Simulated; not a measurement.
# K2Br2, a composed functional: a self-consistent calculation at fixed positions

Program: an electronic-structure code (development build), plane waves with its own PAW datasets. The cell is strained, with displaced atoms. It was generated, and needn't be a real material.

## Input

Lengths are in Å, energies in eV and positions fractional. Keys for the starting density, mixing and convergence are left out.

```yaml
crystal:
  lattice:
    - [-3.150979, 0.011744, 3.183774]
    - [3.161199, 0.005409, 3.193994]
    - [-0.006335, 6.418139, 0.017153]
  atoms:
    - { symbol: K, position: [0.021267, 0.024269, 0.970573] }
    - { symbol: K, position: [0.390902, 0.488401, 0.515686] }
    - { symbol: Br, position: [0.032121, 0.048918, 0.48558] }
    - { symbol: Br, position: [0.486684, 0.632784, 0.04331] }
kpoints:
  mp_grid: { grid: [2, 2, 2], shift: [0, 0, 0] }
magnetization:
  spin_polarized: false
scf:
  occupations: { method: fermi_dirac }
hamiltonian:
  pseudopotentials: { kind: paw }
  xc: { exchange: pbesol, correlation: pbesol, exx: { coeff: 0.202 } }
basis:
  ecutwfc: 420
```

## Result

The hybrid ran on the mesh above. Its free energy and density were then corrected to a 4×4×3 mesh, by adding the change that a PBEsol run showed between the two meshes.

- Free energy: -8547.4985 eV per cell, -2136.8746 eV per atom (its zero depends on the PAW datasets)
- Valence electrons: 32
- k-points at the start of the run: 8
- Spin: not polarised

Electrons near each atom are the smooth valence density's integral over a sphere (radii in Å: K 1.40, Br 1.40). The spheres may overlap, only waves up to 11 Å⁻¹ are summed, and the values aren't ionic charges.

| Atom | Electrons |
|---|---|
| K 1 | 7.90 |
| K 2 | 7.95 |
| Br 3 | 6.20 |
| Br 4 | 6.15 |

Long-wave Fourier components of the smooth valence density, as its integral over the cell times exp(-iG·r), in electrons:

| h k l | d, Å | Re | Im |
|---|---|---|---|
| 0 0 1 | 6.418 | -0.29 | -0.02 |
| 0 1 0 | 4.494 | 1.34 | 0.67 |
| 1 0 0 | 4.479 | 1.34 | -6.47 |
| 0 1 1 | 3.685 | 6.13 | 4.50 |
| 1 0 1 | 3.682 | 2.95 | 4.79 |
| 0 1 -1 | 3.677 | 4.36 | 2.72 |
| 1 0 -1 | 3.664 | 2.24 | 2.09 |
| 0 0 2 | 3.209 | 16.4 | -0.24 |
| 1 1 0 | 3.189 | 14.2 | -1.69 |
| 1 -1 0 | 3.156 | 14.7 | 6.03 |
| 1 1 1 | 2.862 | -0.01 | -4.54 |
| 1 1 -1 | 2.850 | 1.28 | -5.57 |
| 1 -1 1 | 2.834 | -0.01 | -0.27 |
| 1 -1 -1 | 2.830 | -0.53 | -1.60 |

This state isn't known to be the ground state.
